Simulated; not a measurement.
# PO5, r2SCAN: a self-consistent calculation at fixed positions

Program: an electronic-structure code (development build), plane waves with its own PAW datasets. The system is an isolated atom, molecule or cluster in a periodic box.

## Input

Lengths are in Å, energies in eV and positions fractional. Keys for the starting density, mixing and convergence are left out.

```yaml
crystal:
  lattice:
    - [10.295698, 0.0, 0.0]
    - [0.0, 9.794787, 0.0]
    - [0.0, 0.0, 9.85182]
  atoms:
    - { symbol: P, position: [0.491689367, 0.488685763, 0.511810565] }
    - { symbol: O, position: [0.376059726, 0.513566525, 0.587008856] }
    - { symbol: O, position: [0.623940274, 0.573434894, 0.545791362] }
    - { symbol: O, position: [0.503010064, 0.395291625, 0.393003245] }
    - { symbol: O, position: [0.455120902, 0.604708375, 0.406622854] }
    - { symbol: O, position: [0.540975727, 0.398964885, 0.606996755] }
kpoints:
  mp_grid: { grid: [1, 1, 1], shift: [0.0, 0.0, 0.0] }
magnetization:
  spin_polarized: true
scf:
  occupations: { method: gaussian, width: 0.023 }
hamiltonian:
  pseudopotentials: { kind: paw }
  xc: r2scan
basis:
  ecutwfc: 500
```

## Result

- Free energy: -3588.0296 eV per cell, -598.0049 eV per atom (its zero depends on the PAW datasets)
- Energy extrapolated to zero smearing: -3588.0296 eV per cell
- Valence electrons: 35
- k-points at the start of the run: 1
- Spin: collinear
- Total spin moment of the cell: about 5.0 μB

Electrons near each atom are the smooth valence density's integral over a sphere (radii in Å: P 1.39, O 0.95). The spheres may overlap, only waves up to 11 Å⁻¹ are summed, and the values aren't ionic charges. The spin moments are the program's own, from other spheres that don't overlap.

| Atom | Electrons | Spin moment, μB |
|---|---|---|
| P 1 | 12.46 | -0.02 |
| O 2 | 5.83 | 0.51 |
| O 3 | 5.51 | 0.89 |
| O 4 | 5.72 | 0.61 |
| O 5 | 5.49 | 1.03 |
| O 6 | 5.82 | 0.71 |

Long-wave Fourier components of the smooth valence density, as its integral over the cell times exp(-iG·r), in electrons:

| h k l | d, Å | Re | Im |
|---|---|---|---|
| 1 0 0 | 10.296 | -29.8 | -0.26 |
| 0 0 1 | 9.852 | -28.9 | 1.83 |
| 0 1 0 | 9.795 | -29.3 | -0.73 |
| 1 0 1 | 7.118 | 23.7 | -0.51 |
| 1 0 -1 | 7.118 | 25.1 | 0.30 |
| 1 1 0 | 7.096 | 25.1 | 2.23 |
| 1 -1 0 | 7.096 | 24.3 | -0.97 |
| 0 1 1 | 6.946 | 25.1 | -2.36 |
| 0 1 -1 | 6.946 | 23.5 | 2.22 |
| 1 1 1 | 5.758 | -21.2 | -0.39 |
| 1 1 -1 | 5.758 | -19.7 | -1.59 |
| 1 -1 1 | 5.758 | -19.1 | 1.81 |
| 1 -1 -1 | 5.758 | -21.5 | -0.78 |
| 2 0 0 | 5.148 | 17.9 | 0.37 |

This state isn't known to be the ground state.
